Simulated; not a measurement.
# KRu4Se8, r2SCAN: a self-consistent calculation at fixed positions

Program: an electronic-structure code (development build), plane waves with its own PAW datasets. The cell is a known structure type with other elements put in, at an estimated volume. It was generated, and needn't be a real material.

## Input

Lengths are in Å, energies in eV and positions fractional. Keys for the starting density, mixing and convergence are left out.

```yaml
crystal:
  lattice:
    - [0.0, 0.0, 3.919245]
    - [6.174907, -6.174907, 1.959622]
    - [6.174907, 6.174907, -1.959622]
  atoms:
    - { symbol: K, position: [0.5, 0.0, 0.0] }
    - { symbol: Ru, position: [0.16757, 0.18266, 0.5178] }
    - { symbol: Ru, position: [0.35023, 0.4822, 0.18266] }
    - { symbol: Ru, position: [0.83243, 0.81734, 0.4822] }
    - { symbol: Ru, position: [0.64977, 0.5178, 0.81734] }
    - { symbol: Se, position: [0.19834, 0.95073, 0.34741] }
    - { symbol: Se, position: [0.14907, 0.65259, 0.95073] }
    - { symbol: Se, position: [0.80166, 0.04927, 0.65259] }
    - { symbol: Se, position: [0.85093, 0.34741, 0.04927] }
    - { symbol: Se, position: [0.15802, 0.38716, 0.7032] }
    - { symbol: Se, position: [0.54518, 0.2968, 0.38716] }
    - { symbol: Se, position: [0.84198, 0.61284, 0.2968] }
    - { symbol: Se, position: [0.45482, 0.7032, 0.61284] }
kpoints:
  mp_grid: { grid: [5, 2, 2], shift: [0.0, 0.5, 0.5] }
magnetization:
  spin_polarized: false
scf:
  occupations: { method: fermi_dirac }
  lower_state_search: "off"
hamiltonian:
  pseudopotentials: { kind: paw }
  xc: r2scan
basis:
  ecutwfc: 500
```

## Result

- Free energy: -68935.5020 eV per cell, -5302.7309 eV per atom (its zero depends on the PAW datasets)
- Energy extrapolated to zero smearing: -68935.3492 eV per cell
- Valence electrons: 201
- k-points at the start of the run: 10
- Spin: not polarised

Electrons near each atom are the smooth valence density's integral over a sphere (radii in Å: K 1.40, Ru 1.40, Se 1.40). The spheres may overlap, only waves up to 11 Å⁻¹ are summed, and the values aren't ionic charges.

| Atom | Electrons |
|---|---|
| K 1 | 7.78 |
| Ru 2 | 15.22 |
| Ru 3 | 15.22 |
| Ru 4 | 15.22 |
| Ru 5 | 15.22 |
| Se 6 | 15.09 |
| Se 7 | 15.09 |
| Se 8 | 15.09 |
| Se 9 | 15.09 |
| Se 10 | 15.14 |
| Se 11 | 15.14 |
| Se 12 | 15.14 |
| Se 13 | 15.14 |

Long-wave Fourier components of the smooth valence density, as its integral over the cell times exp(-iG·r), in electrons:

| h k l | d, Å | Re | Im |
|---|---|---|---|
| 0 0 1 | 8.733 | -29.7 | 0.00 |
| 0 1 0 | 8.733 | -29.7 | 0.00 |
| 0 1 -1 | 6.175 | -34.3 | 0.00 |
| 0 1 1 | 6.175 | -34.3 | 0.00 |
| 0 0 2 | 4.366 | 8.79 | 0.00 |
| 0 2 0 | 4.366 | 8.79 | 0.00 |
| 0 1 -2 | 3.905 | 36.7 | 0.00 |
| 0 2 -1 | 3.905 | 14.4 | 0.00 |
| 0 1 2 | 3.905 | 14.4 | 0.00 |
| 0 2 1 | 3.905 | 36.7 | 0.00 |
| 1 0 0 | 3.736 | 4.32 | 0.00 |
| 1 0 -1 | 3.736 | 4.32 | 0.00 |
| 1 1 0 | 3.736 | 4.32 | 0.00 |
| 1 1 -1 | 3.736 | 4.32 | 0.00 |

This state isn't known to be the ground state.
